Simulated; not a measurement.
# Sn2Cd2S8Li4, a composed functional: a self-consistent calculation at fixed positions

Program: an electronic-structure code (development build), plane waves with its own PAW datasets. The cell matches entry 4302974 of the Crystallography Open Database, at 0.981 times its volume per atom.

## Input

Lengths are in Å, energies in eV and positions fractional. Keys for the starting density, mixing and convergence are left out.

```yaml
crystal:
  lattice:
    - [7.904056, 0.0, 0.0]
    - [0.0, 6.923339, 0.0]
    - [0.0, 0.0, 6.446642]
  atoms:
    - { symbol: Sn, position: [0.5, 0.16993, 0.80797] }
    - { symbol: Sn, position: [0.0, 0.83007, 0.30797] }
    - { symbol: Cd, position: [0.5, 0.84284, 0.30459] }
    - { symbol: Cd, position: [0.0, 0.15716, 0.80459] }
    - { symbol: S, position: [0.5, 0.18476, 0.1754] }
    - { symbol: S, position: [0.0, 0.81524, 0.6754] }
    - { symbol: S, position: [0.5, 0.84406, 0.6973] }
    - { symbol: S, position: [0.0, 0.15594, 0.1973] }
    - { symbol: S, position: [0.25928, 0.3368, 0.6806] }
    - { symbol: S, position: [0.24072, 0.6632, 0.1806] }
    - { symbol: S, position: [0.74072, 0.3368, 0.6806] }
    - { symbol: S, position: [0.75928, 0.6632, 0.1806] }
    - { symbol: Li, position: [0.2453, 0.3324, 0.304] }
    - { symbol: Li, position: [0.2547, 0.6676, 0.804] }
    - { symbol: Li, position: [0.7547, 0.3324, 0.304] }
    - { symbol: Li, position: [0.7453, 0.6676, 0.804] }
kpoints:
  mp_grid: { grid: [3, 3, 3], shift: [0.5, 0.5, 0.0] }
magnetization:
  spin_polarized: false
scf:
  occupations: { method: fermi_dirac }
  lower_state_search: "off"
hamiltonian:
  pseudopotentials: { kind: paw }
  xc: { exchange: r2scan, correlation: pbe }
basis:
  ecutwfc: 500
```

## Result

- Free energy: -36697.1628 eV per cell, -2293.5727 eV per atom (its zero depends on the PAW datasets)
- Energy extrapolated to zero smearing: -36697.1628 eV per cell
- Valence electrons: 128
- k-points at the start of the run: 8
- Spin: not polarised

Electrons near each atom are the smooth valence density's integral over a sphere (radii in Å: Sn 1.40, Cd 1.40, S 1.32, Li 1.40). The spheres may overlap, only waves up to 11 Å⁻¹ are summed, and the values aren't ionic charges.

| Atom | Electrons |
|---|---|
| Sn 1 | 12.39 |
| Sn 2 | 12.39 |
| Cd 3 | 18.74 |
| Cd 4 | 18.74 |
| S 5 | 5.46 |
| S 6 | 5.46 |
| S 7 | 5.46 |
| S 8 | 5.46 |
| S 9 | 5.45 |
| S 10 | 5.45 |
| S 11 | 5.45 |
| S 12 | 5.45 |
| Li 13 | 2.90 |
| Li 14 | 2.90 |
| Li 15 | 2.90 |
| Li 16 | 2.90 |

Long-wave Fourier components of the smooth valence density, as its integral over the cell times exp(-iG·r), in electrons:

| h k l | d, Å | Re | Im |
|---|---|---|---|
| 0 1 0 | 6.923 | 25.9 | 0.00 |
| 1 1 0 | 5.208 | 0.00 | -7.57 |
| 1 -1 0 | 5.208 | 0.00 | 7.57 |
| 1 0 1 | 4.996 | 2.79 | 9.71 |
| 1 0 -1 | 4.996 | 2.79 | -9.71 |
| 0 1 1 | 4.718 | 35.6 | -13.0 |
| 0 1 -1 | 4.718 | -35.6 | -13.0 |
| 1 1 1 | 4.051 | 2.21 | 6.62 |
| 1 1 -1 | 4.051 | 2.21 | -6.62 |
| 1 -1 1 | 4.051 | 2.21 | 6.62 |
| 1 -1 -1 | 4.051 | 2.21 | -6.62 |
| 2 0 0 | 3.952 | 41.9 | 0.00 |
| 0 2 0 | 3.462 | -38.4 | 0.00 |
| 2 1 0 | 3.432 | 41.7 | 0.00 |

This state isn't known to be the ground state.
